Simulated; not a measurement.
# Tl2, HSE06: a self-consistent calculation at fixed positions

Program: an electronic-structure code (development build), plane waves with its own PAW datasets. The cell matches entry 1540304 of the Crystallography Open Database, at 1.023 times its volume per atom.

## Input

Lengths are in Å, energies in eV and positions fractional. Keys for the starting density, mixing and convergence are left out.

```yaml
crystal:
  lattice:
    - [3.47613171, 0.0, 0.0]
    - [-1.73806585, 3.01041712, 0.0]
    - [0.0, 0.0, 5.5561072]
  atoms:
    - { symbol: Tl, position: [0.3333, 0.6667, 0.25] }
    - { symbol: Tl, position: [0.6666, 0.3333, 0.75] }
kpoints:
  mp_grid: { grid: [4, 4, 2], shift: [0, 0, 0] }
magnetization:
  spin_polarized: false
scf:
  occupations: { method: cold, width: 0.0704 }
hamiltonian:
  pseudopotentials: { kind: paw }
  xc: hse06
basis:
  ecutwfc: 420
```

## Result

The hybrid ran on the mesh above. Its free energy and density were then corrected to a 6×6×3 mesh, by adding the change that a PBE run showed between the two meshes.

- Free energy: -22895.1797 eV per cell, -11447.5899 eV per atom (its zero depends on the PAW datasets)
- Valence electrons: 26
- k-points at the start of the run: 14
- Spin: not polarised

Electrons near each atom are the smooth valence density's integral over a sphere (radii in Å: Tl 1.40). The spheres may overlap, only waves up to 11 Å⁻¹ are summed, and the values aren't ionic charges.

| Atom | Electrons |
|---|---|
| Tl 1 | 11.23 |
| Tl 2 | 11.23 |

Long-wave Fourier components of the smooth valence density, as its integral over the cell times exp(-iG·r), in electrons:

| h k l | d, Å | Re | Im |
|---|---|---|---|
| 1 0 0 | 3.010 | -6.93 | 0.00 |
| 1 -1 0 | 3.010 | -6.93 | 0.00 |
| 0 1 0 | 3.010 | -6.93 | 0.00 |
| 0 0 2 | 2.778 | -12.6 | 0.00 |
| 1 0 1 | 2.647 | -10.3 | 0.00 |
| 1 0 -1 | 2.647 | 10.3 | 0.00 |
| 1 -1 1 | 2.647 | 10.3 | 0.00 |
| 1 -1 -1 | 2.647 | -10.3 | 0.00 |
| 0 1 1 | 2.647 | 10.3 | 0.00 |
| 0 1 -1 | 2.647 | -10.3 | 0.00 |
| 1 0 2 | 2.042 | 4.00 | 0.00 |
| 1 0 -2 | 2.042 | 4.00 | 0.00 |
| 1 -1 2 | 2.042 | 4.00 | 0.00 |
| 1 -1 -2 | 2.042 | 4.00 | 0.00 |

This state isn't known to be the ground state.
